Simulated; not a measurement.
# NaBa2IrO6, a composed functional: a self-consistent calculation at fixed positions

Program: an electronic-structure code (development build), plane waves with its own PAW datasets. The cell is a known structure type with other elements put in, at an estimated volume. It was generated, and needn't be a real material.

## Input

Lengths are in Å, energies in eV and positions fractional. Keys for the starting density, mixing and convergence are left out.

```yaml
crystal:
  lattice:
    - [0.0, 4.0893, 4.0893]
    - [4.0893, 0.0, 4.0893]
    - [4.0893, 4.0893, 0.0]
  atoms:
    - { symbol: Na, position: [0.5, 0.5, 0.5] }
    - { symbol: Ba, position: [0.25, 0.25, 0.25] }
    - { symbol: Ba, position: [0.75, 0.75, 0.75] }
    - { symbol: Ir, position: [0.0, 0.0, 0.0] }
    - { symbol: O, position: [0.776, 0.224, 0.224] }
    - { symbol: O, position: [0.224, 0.776, 0.224] }
    - { symbol: O, position: [0.224, 0.776, 0.776] }
    - { symbol: O, position: [0.776, 0.224, 0.776] }
    - { symbol: O, position: [0.224, 0.224, 0.776] }
    - { symbol: O, position: [0.776, 0.776, 0.224] }
kpoints:
  mp_grid: { grid: [2, 2, 2], shift: [0, 0, 0] }
magnetization:
  spin_polarized: false
scf:
  occupations: { method: gaussian, width: 0.0441 }
hamiltonian:
  pseudopotentials: { kind: paw }
  xc: { preset: r2scan0, exx: 0.261 }
basis:
  ecutwfc: 500
```

## Result

The hybrid ran on the mesh above. Its free energy and density were then corrected to a 4×4×4 mesh, by adding the change that an r2SCAN run showed between the two meshes.

- Free energy: -28772.7726 eV per cell, -2877.2773 eV per atom (its zero depends on the PAW datasets)
- Valence electrons: 82
- k-points at the start of the run: 3
- Spin: not polarised

Electrons near each atom are the smooth valence density's integral over a sphere (radii in Å: Na 1.40, Ba 1.40, Ir 1.40, O 0.95). The spheres may overlap, only waves up to 11 Å⁻¹ are summed, and the values aren't ionic charges.

| Atom | Electrons |
|---|---|
| Na 1 | 8.66 |
| Ba 2 | 7.34 |
| Ba 3 | 7.34 |
| Ir 4 | 17.92 |
| O 5 | 5.79 |
| O 6 | 5.79 |
| O 7 | 5.79 |
| O 8 | 5.79 |
| O 9 | 5.79 |
| O 10 | 5.79 |

Long-wave Fourier components of the smooth valence density, as its integral over the cell times exp(-iG·r), in electrons:

| h k l | d, Å | Re | Im |
|---|---|---|---|
| 0 0 1 | 4.722 | 10.6 | 0.00 |
| 0 1 0 | 4.722 | 10.6 | 0.00 |
| 1 0 0 | 4.722 | 10.6 | 0.00 |
| 1 1 1 | 4.722 | 10.6 | 0.00 |
| 0 1 1 | 4.089 | 19.9 | 0.00 |
| 1 0 1 | 4.089 | 19.9 | 0.00 |
| 1 1 0 | 4.089 | 19.9 | 0.00 |
| 0 1 -1 | 2.892 | 14.2 | 0.00 |
| 1 0 -1 | 2.892 | 14.2 | 0.00 |
| 1 1 2 | 2.892 | 14.2 | 0.00 |
| 1 2 1 | 2.892 | 14.2 | 0.00 |
| 1 -1 0 | 2.892 | 14.2 | 0.00 |
| 2 1 1 | 2.892 | 14.2 | 0.00 |
| 0 1 2 | 2.466 | 0.46 | 0.00 |

This state isn't known to be the ground state.
